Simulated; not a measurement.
# Lu2K2S4Cu2Bi2Pd2, PBE: a self-consistent calculation at fixed positions

Program: an electronic-structure code (development build), plane waves with its own PAW datasets. The cell is a stack of two films. It was generated, and needn't be a real material.

## Input

Lengths are in Å, energies in eV and positions fractional. Keys for the starting density, mixing and convergence are left out.

```yaml
crystal:
  lattice:
    - [4.097119, 0.018126, -0.032586]
    - [0.037773, 8.603894, -0.265537]
    - [-0.081079, -0.317006, 10.205418]
  atoms:
    - { symbol: Lu, position: [0.0722, 0.390368, 0.152807] }
    - { symbol: Lu, position: [0.534773, 0.19211, 0.409447] }
    - { symbol: K, position: [0.12699, 0.885705, 0.148481] }
    - { symbol: K, position: [0.602068, 0.666882, 0.417874] }
    - { symbol: S, position: [0.577319, 0.618504, 0.111943] }
    - { symbol: S, position: [0.08637, 0.382316, 0.398396] }
    - { symbol: S, position: [0.584987, 0.163771, 0.162087] }
    - { symbol: S, position: [0.094039, 0.956051, 0.437445] }
    - { symbol: Cu, position: [0.541033, 0.495234, 0.919546] }
    - { symbol: Cu, position: [0.475983, 0.007042, 0.662792] }
    - { symbol: Bi, position: [0.50335, 0.995494, 0.918544] }
    - { symbol: Bi, position: [0.485754, 0.492523, 0.665697] }
    - { symbol: Pd, position: [0.01996, 0.751886, 0.795404] }
    - { symbol: Pd, position: [0.992028, 0.233939, 0.785932] }
kpoints:
  mp_grid: { grid: [5, 2, 2], shift: [0.5, 0.5, 0.0] }
magnetization:
  spin_polarized: false
scf:
  occupations: { method: fermi_dirac }
  lower_state_search: "off"
hamiltonian:
  pseudopotentials: { kind: paw }
  xc: pbe
total_charge: 1
basis:
  ecutwfc: 420
```

## Result

- Free energy: -88154.6186 eV per cell, -6296.7585 eV per atom (its zero depends on the PAW datasets)
- Energy extrapolated to zero smearing: -88154.5475 eV per cell
- Valence electrons: 195
- k-points at the start of the run: 10
- Spin: not polarised

Electrons near each atom are the smooth valence density's integral over a sphere (radii in Å: Lu 1.40, K 1.40, S 1.32, Cu 1.40, Bi 1.40, Pd 1.40). The spheres may overlap, only waves up to 11 Å⁻¹ are summed, and the values aren't ionic charges.

| Atom | Electrons |
|---|---|
| Lu 1 | 22.72 |
| Lu 2 | 22.86 |
| K 3 | 7.91 |
| K 4 | 7.87 |
| S 5 | 5.36 |
| S 6 | 5.48 |
| S 7 | 5.39 |
| S 8 | 5.19 |
| Cu 9 | 18.41 |
| Cu 10 | 18.08 |
| Bi 11 | 12.72 |
| Bi 12 | 12.73 |
| Pd 13 | 16.90 |
| Pd 14 | 16.88 |

Long-wave Fourier components of the smooth valence density, as its integral over the cell times exp(-iG·r), in electrons:

| h k l | d, Å | Re | Im |
|---|---|---|---|
| 0 0 1 | 10.190 | 9.17 | 19.9 |
| 0 1 0 | 8.591 | -5.72 | -29.1 |
| 0 1 -1 | 6.778 | -2.42 | -1.12 |
| 0 1 1 | 6.377 | -37.1 | 21.4 |
| 0 0 2 | 5.095 | -18.8 | 11.8 |
| 0 1 -2 | 4.506 | -4.63 | -3.90 |
| 0 2 0 | 4.296 | 14.2 | 4.30 |
| 0 1 2 | 4.268 | 2.14 | 6.62 |
| 1 0 0 | 4.097 | -26.6 | -5.67 |
| 0 2 -1 | 4.049 | 5.35 | 7.76 |
| 0 2 1 | 3.874 | 26.7 | 35.4 |
| 1 0 -1 | 3.821 | 24.9 | 7.90 |
| 1 0 1 | 3.781 | 17.0 | -14.3 |
| 1 1 0 | 3.709 | -11.4 | 2.41 |

This state isn't known to be the ground state.
